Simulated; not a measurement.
# InGa, a composed functional: a self-consistent calculation at fixed positions

Program: an electronic-structure code (development build), plane waves with its own PAW datasets. The cell is a known structure type with other elements put in, then strained and with its atoms displaced. It was generated, and needn't be a real material.

## Input

Lengths are in Å, energies in eV and positions fractional. Keys for the starting density, mixing and convergence are left out.

```yaml
crystal:
  lattice:
    - [0.02651, 2.804568, 2.846365]
    - [2.796949, 0.004407, 2.868468]
    - [2.809557, 2.83928, -0.008201]
  atoms:
    - { symbol: In, position: [0.036475, 0.979966, 0.984634] }
    - { symbol: Ga, position: [0.257121, 0.234358, 0.293254] }
kpoints:
  mp_grid: { grid: [3, 3, 3], shift: [0, 0, 0] }
magnetization:
  spin_polarized: false
scf:
  occupations: { method: gaussian, width: 0.1075 }
hamiltonian:
  pseudopotentials: { kind: paw }
  xc:
    exchange: hjs_pbesol
    correlation: pbesol
    exx: { coeff: 0.207, omega: 0.266 }
basis:
  ecutwfc: 420
```

## Result

The hybrid ran on the mesh above. Its free energy and density were then corrected to a 6×6×6 mesh, by adding the change that a PBEsol run showed between the two meshes.

- Free energy: -9296.1880 eV per cell, -4648.0940 eV per atom (its zero depends on the PAW datasets)
- Valence electrons: 26
- k-points at the start of the run: 14
- Spin: not polarised

Electrons near each atom are the smooth valence density's integral over a sphere (radii in Å: In 1.40, Ga 1.40). The spheres may overlap, only waves up to 11 Å⁻¹ are summed, and the values aren't ionic charges.

| Atom | Electrons |
|---|---|
| In 1 | 11.84 |
| Ga 2 | 12.34 |

Long-wave Fourier components of the smooth valence density, as its integral over the cell times exp(-iG·r), in electrons:

| h k l | d, Å | Re | Im |
|---|---|---|---|
| 0 0 1 | 3.281 | 5.50 | -8.34 |
| 1 1 1 | 3.269 | 10.2 | 9.22 |
| 0 1 0 | 3.261 | 8.94 | -8.41 |
| 1 0 0 | 3.228 | 7.38 | -11.2 |
| 1 1 0 | 2.861 | -1.64 | -1.22 |
| 1 0 1 | 2.819 | -1.26 | 1.80 |
| 0 1 1 | 2.790 | -1.70 | 3.07 |
| 0 1 -1 | 2.019 | 11.2 | 2.65 |
| 1 2 1 | 2.002 | 11.6 | -0.27 |
| 2 1 1 | 1.998 | 11.3 | -2.91 |
| 1 1 2 | 1.997 | 10.8 | -2.83 |
| 1 0 -1 | 1.992 | 11.1 | 0.05 |
| 1 -1 0 | 1.969 | 11.1 | -2.59 |
| 1 2 0 | 1.724 | 2.75 | 6.09 |

This state isn't known to be the ground state.
